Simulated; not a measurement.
# Cu10Sb4, r2SCAN: a self-consistent calculation at fixed positions

Program: an electronic-structure code (development build), plane waves with its own PAW datasets. The cell is a known structure type with other elements put in, at an estimated volume. It was generated, and needn't be a real material.

## Input

Lengths are in Å, energies in eV and positions fractional. Keys for the starting density, mixing and convergence are left out.

```yaml
crystal:
  lattice:
    - [0.0, 0.0, 5.705605]
    - [6.2106, 0.0, 0.0]
    - [3.1053, 6.014733, -2.852803]
  atoms:
    - { symbol: Cu, position: [0.409, 0.926, 0.818] }
    - { symbol: Cu, position: [0.591, 0.074, 0.182] }
    - { symbol: Cu, position: [0.091, 0.744, 0.182] }
    - { symbol: Cu, position: [0.909, 0.256, 0.818] }
    - { symbol: Cu, position: [0.514, 0.736, 0.528] }
    - { symbol: Cu, position: [0.986, 0.264, 0.472] }
    - { symbol: Cu, position: [0.486, 0.264, 0.472] }
    - { symbol: Cu, position: [0.014, 0.736, 0.528] }
    - { symbol: Cu, position: [0.25, 0.5, 0.0] }
    - { symbol: Cu, position: [0.75, 0.5, 0.0] }
    - { symbol: Sb, position: [0.118, 0.12, 0.236] }
    - { symbol: Sb, position: [0.882, 0.88, 0.764] }
    - { symbol: Sb, position: [0.382, 0.356, 0.764] }
    - { symbol: Sb, position: [0.618, 0.644, 0.236] }
kpoints:
  mp_grid: { grid: [4, 3, 3], shift: [0.5, 0.0, 0.5] }
magnetization:
  spin_polarized: false
scf:
  occupations: { method: fermi_dirac }
  lower_state_search: "off"
hamiltonian:
  pseudopotentials: { kind: paw }
  xc: r2scan
basis:
  ecutwfc: 500
```

## Result

- Free energy: -92306.5244 eV per cell, -6593.3232 eV per atom (its zero depends on the PAW datasets)
- Energy extrapolated to zero smearing: -92306.4836 eV per cell
- Valence electrons: 250
- k-points at the start of the run: 12
- Spin: not polarised

Electrons near each atom are the smooth valence density's integral over a sphere (radii in Å: Cu 1.40, Sb 1.40). The spheres may overlap, only waves up to 11 Å⁻¹ are summed, and the values aren't ionic charges.

| Atom | Electrons |
|---|---|
| Cu 1 | 18.56 |
| Cu 2 | 18.56 |
| Cu 3 | 18.56 |
| Cu 4 | 18.56 |
| Cu 5 | 18.59 |
| Cu 6 | 18.59 |
| Cu 7 | 18.59 |
| Cu 8 | 18.59 |
| Cu 9 | 18.70 |
| Cu 10 | 18.70 |
| Sb 11 | 13.44 |
| Sb 12 | 13.44 |
| Sb 13 | 13.44 |
| Sb 14 | 13.44 |

Long-wave Fourier components of the smooth valence density, as its integral over the cell times exp(-iG·r), in electrons:

| h k l | d, Å | Re | Im |
|---|---|---|---|
| 0 0 1 | 6.015 | -0.42 | 0.00 |
| 0 1 0 | 5.519 | -8.31 | 0.00 |
| 0 1 1 | 5.519 | -8.31 | 0.00 |
| 1 -1 0 | 3.445 | -9.11 | 0.00 |
| 1 1 1 | 3.445 | 9.11 | 0.00 |
| 1 1 -1 | 3.445 | -9.12 | 0.00 |
| 1 -1 -2 | 3.445 | 9.12 | 0.00 |
| 0 1 2 | 3.369 | -20.8 | 0.00 |
| 0 1 -1 | 3.369 | -20.8 | 0.00 |
| 0 2 1 | 3.105 | 24.3 | 0.00 |
| 0 0 2 | 3.007 | 10.7 | 0.00 |
| 2 0 -1 | 2.853 | 5.57 | 0.00 |
| 0 2 0 | 2.759 | -41.2 | 0.00 |
| 0 2 2 | 2.759 | -41.2 | 0.00 |

This state isn't known to be the ground state.
